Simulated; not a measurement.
# ZrB, r2SCAN: a self-consistent calculation at fixed positions

Program: an electronic-structure code (development build), plane waves with its own PAW datasets. The cell is a known structure type with other elements put in, at an estimated volume. It was generated, and needn't be a real material.

## Input

Lengths are in Å, energies in eV and positions fractional. Keys for the starting density, mixing and convergence are left out.

```yaml
crystal:
  lattice:
    - [0.0, 2.231574, 2.231574]
    - [2.231574, 0.0, 2.231574]
    - [2.231574, 2.231574, 0.0]
  atoms:
    - { symbol: Zr, position: [0.5, 0.5, 0.5] }
    - { symbol: B, position: [0.0, 0.0, 0.0] }
kpoints:
  mp_grid: { grid: [7, 7, 7], shift: [0.0, 0.0, 0.0] }
magnetization:
  spin_polarized: false
scf:
  occupations: { method: gaussian, width: 0.0102 }
  lower_state_search: "off"
hamiltonian:
  pseudopotentials: { kind: paw }
  xc: r2scan
basis:
  ecutwfc: 500
```

## Result

- Free energy: -4350.9781 eV per cell, -2175.4890 eV per atom (its zero depends on the PAW datasets)
- Energy extrapolated to zero smearing: -4350.9778 eV per cell
- Valence electrons: 15
- k-points at the start of the run: 20
- Spin: not polarised

Electrons near each atom are the smooth valence density's integral over a sphere (radii in Å: Zr 1.40, B 1.15). The spheres may overlap, only waves up to 11 Å⁻¹ are summed, and the values aren't ionic charges.

| Atom | Electrons |
|---|---|
| Zr 1 | 10.87 |
| B 2 | 3.33 |

Long-wave Fourier components of the smooth valence density, as its integral over the cell times exp(-iG·r), in electrons:

| h k l | d, Å | Re | Im |
|---|---|---|---|
| 0 0 1 | 2.577 | -3.80 | 0.00 |
| 0 1 0 | 2.577 | -3.80 | 0.00 |
| 1 0 0 | 2.577 | -3.80 | 0.00 |
| 1 1 1 | 2.577 | -3.80 | 0.00 |
| 0 1 1 | 2.232 | 4.67 | 0.00 |
| 1 0 1 | 2.232 | 4.67 | 0.00 |
| 1 1 0 | 2.232 | 4.67 | 0.00 |
| 0 1 -1 | 1.578 | 1.81 | 0.00 |
| 1 0 -1 | 1.578 | 1.81 | 0.00 |
| 1 1 2 | 1.578 | 1.81 | 0.00 |
| 1 2 1 | 1.578 | 1.81 | 0.00 |
| 1 -1 0 | 1.578 | 1.81 | 0.00 |
| 2 1 1 | 1.578 | 1.81 | 0.00 |
| 0 1 2 | 1.346 | -0.90 | 0.00 |

This state isn't known to be the ground state.
